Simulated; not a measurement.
# U2Al6, r2SCAN: a self-consistent calculation at fixed positions

Program: an electronic-structure code (development build), plane waves with its own PAW datasets. The cell matches entry 1540344 of the Crystallography Open Database, at 1.020 times its volume per atom.

## Input

Lengths are in Å, energies in eV and positions fractional. Keys for the starting density, mixing and convergence are left out.

```yaml
crystal:
  lattice:
    - [4.28073308, 0.0, 0.0]
    - [0.0, 8.56146615, 0.0]
    - [0.0, 0.0, 4.28073308]
  atoms:
    - { symbol: U, position: [0.0, 0.0, 0.0], spin: 2.0 }
    - { symbol: U, position: [0.0, 0.5, 0.0], spin: -2.0 }
    - { symbol: Al, position: [0.0, 0.25, 0.5] }
    - { symbol: Al, position: [0.0, 0.75, 0.5] }
    - { symbol: Al, position: [0.5, 0.0, 0.5] }
    - { symbol: Al, position: [0.5, 0.5, 0.5] }
    - { symbol: Al, position: [0.5, 0.25, 0.0] }
    - { symbol: Al, position: [0.5, 0.75, 0.0] }
kpoints:
  mp_grid: { grid: [4, 2, 4], shift: [0.5, 0.0, 0.5] }
magnetization:
  spin_polarized: true
scf:
  occupations: { method: fermi_dirac, width: 0.0925 }
hamiltonian:
  pseudopotentials: { kind: paw }
  xc: r2scan
basis:
  ecutwfc: 500
```

## Result

- Free energy: -31442.7901 eV per cell, -3930.3488 eV per atom (its zero depends on the PAW datasets)
- Energy extrapolated to zero smearing: -31442.7105 eV per cell
- Valence electrons: 46
- k-points at the start of the run: 6
- Spin: collinear
- Total spin moment of the cell: about 0.0 μB

Electrons near each atom are the smooth valence density's integral over a sphere (radii in Å: U 1.40, Al 1.40). The spheres may overlap, only waves up to 11 Å⁻¹ are summed, and the values aren't ionic charges. The spin moments are the program's own, from other spheres that don't overlap.

| Atom | Electrons | Spin moment, μB |
|---|---|---|
| U 1 | 11.01 | 2.23 |
| U 2 | 11.01 | -2.23 |
| Al 3 | 2.10 | 0.00 |
| Al 4 | 2.10 | 0.00 |
| Al 5 | 2.11 | 0.04 |
| Al 6 | 2.11 | -0.04 |
| Al 7 | 2.10 | 0.00 |
| Al 8 | 2.10 | 0.00 |

Long-wave Fourier components of the smooth valence density, as the integral over the cell of the density times exp(-iG·r), in electrons:

| h k l | d, Å | Re | Im |
|---|---|---|---|
| 0 0 1 | 4.281 | 14.5 | 0.00 |
| 1 0 0 | 4.281 | 14.5 | 0.00 |
| 0 2 0 | 4.281 | 14.5 | 0.00 |
| 1 0 1 | 3.027 | 9.89 | 0.00 |
| 1 0 -1 | 3.027 | 9.89 | 0.00 |
| 0 2 1 | 3.027 | 9.85 | 0.00 |
| 0 2 -1 | 3.027 | 9.85 | 0.00 |
| 1 2 0 | 3.027 | 9.85 | 0.00 |
| 1 -2 0 | 3.027 | 9.85 | 0.00 |
| 1 2 1 | 2.471 | 7.84 | 0.00 |
| 1 2 -1 | 2.471 | 7.84 | 0.00 |
| 1 -2 1 | 2.471 | 7.84 | 0.00 |
| 1 -2 -1 | 2.471 | 7.84 | 0.00 |
| 0 0 2 | 2.140 | 4.42 | 0.00 |

This state isn't known to be the ground state. An open f shell has many self-consistent states, and a run often ends in a higher one.
